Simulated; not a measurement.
# NC5OH9, a composed functional: a self-consistent calculation at fixed positions

Program: an electronic-structure code (development build), plane waves with its own PAW datasets. The system is an isolated atom, molecule or cluster in a periodic box.

## Input

Lengths are in Å, energies in eV and positions fractional. Keys for the starting density, mixing and convergence are left out.

```yaml
crystal:
  lattice:
    - [17.037531, 0.0, 0.0]
    - [0.0, 12.377514, 0.0]
    - [0.0, 0.0, 12.944213]
  atoms:
    - { symbol: "N", position: [0.333755962, 0.460682633, 0.608089421] }
    - { symbol: C, position: [0.340158763, 0.543158643, 0.526043557] }
    - { symbol: C, position: [0.383399563, 0.493682184, 0.433890106] }
    - { symbol: O, position: [0.459768834, 0.460410488, 0.460670634] }
    - { symbol: C, position: [0.513333275, 0.55035643, 0.462380645] }
    - { symbol: C, position: [0.596130936, 0.512376322, 0.486481365] }
    - { symbol: C, position: [0.658902578, 0.484475069, 0.515502877] }
    - { symbol: H, position: [0.30444667, 0.391221241, 0.572808418] }
    - { symbol: H, position: [0.387862777, 0.434318782, 0.625906463] }
    - { symbol: H, position: [0.372991049, 0.608778759, 0.556003479] }
    - { symbol: H, position: [0.284216445, 0.574724942, 0.50642518] }
    - { symbol: H, position: [0.351768813, 0.42543297, 0.40664727] }
    - { symbol: H, position: [0.38640783, 0.554008042, 0.374093537] }
    - { symbol: H, position: [0.493459278, 0.606583725, 0.51960319] }
    - { symbol: H, position: [0.512880462, 0.587651458, 0.384384515] }
    - { symbol: H, position: [0.715783555, 0.454875093, 0.537254344] }
kpoints:
  mp_grid: { grid: [1, 1, 1], shift: [0.0, 0.0, 0.0] }
magnetization:
  spin_polarized: false
scf:
  occupations: { method: cold, width: 0.0318 }
  lower_state_search: "off"
hamiltonian:
  pseudopotentials: { kind: paw }
  xc: { exchange: { b88: 0.2, rpw86: 0.8 }, correlation: pbe }
basis:
  ecutwfc: 420
```

## Result

- Free energy: -2372.3778 eV per cell, -148.2736 eV per atom (its zero depends on the PAW datasets)
- Energy extrapolated to zero smearing: -2372.3778 eV per cell
- Valence electrons: 40
- k-points at the start of the run: 1
- Spin: not polarised

Electrons near each atom are the smooth valence density's integral over a sphere (radii in Å: N 1.02, C 1.06, O 0.95, H 0.66). The spheres may overlap, only waves up to 11 Å⁻¹ are summed, and the values aren't ionic charges.

| Atom | Electrons |
|---|---|
| N 1 | 5.39 |
| C 2 | 4.79 |
| C 3 | 4.88 |
| O 4 | 5.96 |
| C 5 | 4.71 |
| C 6 | 4.58 |
| C 7 | 4.56 |
| H 8 | 0.85 |
| H 9 | 0.99 |
| H 10 | 0.93 |
| H 11 | 0.92 |
| H 12 | 0.93 |
| H 13 | 0.92 |
| H 14 | 0.91 |
| H 15 | 0.86 |
| H 16 | 0.85 |

Long-wave Fourier components of the smooth valence density, as its integral over the cell times exp(-iG·r), in electrons:

| h k l | d, Å | Re | Im |
|---|---|---|---|
| 1 0 0 | 17.038 | -28.0 | -9.47 |
| 0 0 1 | 12.944 | -35.9 | -0.11 |
| 0 1 0 | 12.377 | -37.0 | 0.07 |
| 1 0 1 | 10.307 | 27.3 | 9.41 |
| 1 0 -1 | 10.307 | 23.4 | 5.40 |
| 1 1 0 | 10.014 | 25.5 | 7.88 |
| 1 -1 0 | 10.014 | 26.4 | 9.03 |
| 0 1 1 | 8.946 | 34.3 | -0.15 |
| 0 1 -1 | 8.946 | 32.2 | -0.50 |
| 2 0 0 | 8.519 | 4.34 | 10.6 |
| 1 1 1 | 7.920 | -25.7 | -8.28 |
| 1 1 -1 | 7.920 | -21.1 | -3.59 |
| 1 -1 1 | 7.920 | -24.7 | -8.64 |
| 1 -1 -1 | 7.920 | -22.5 | -5.71 |

This state isn't known to be the ground state.
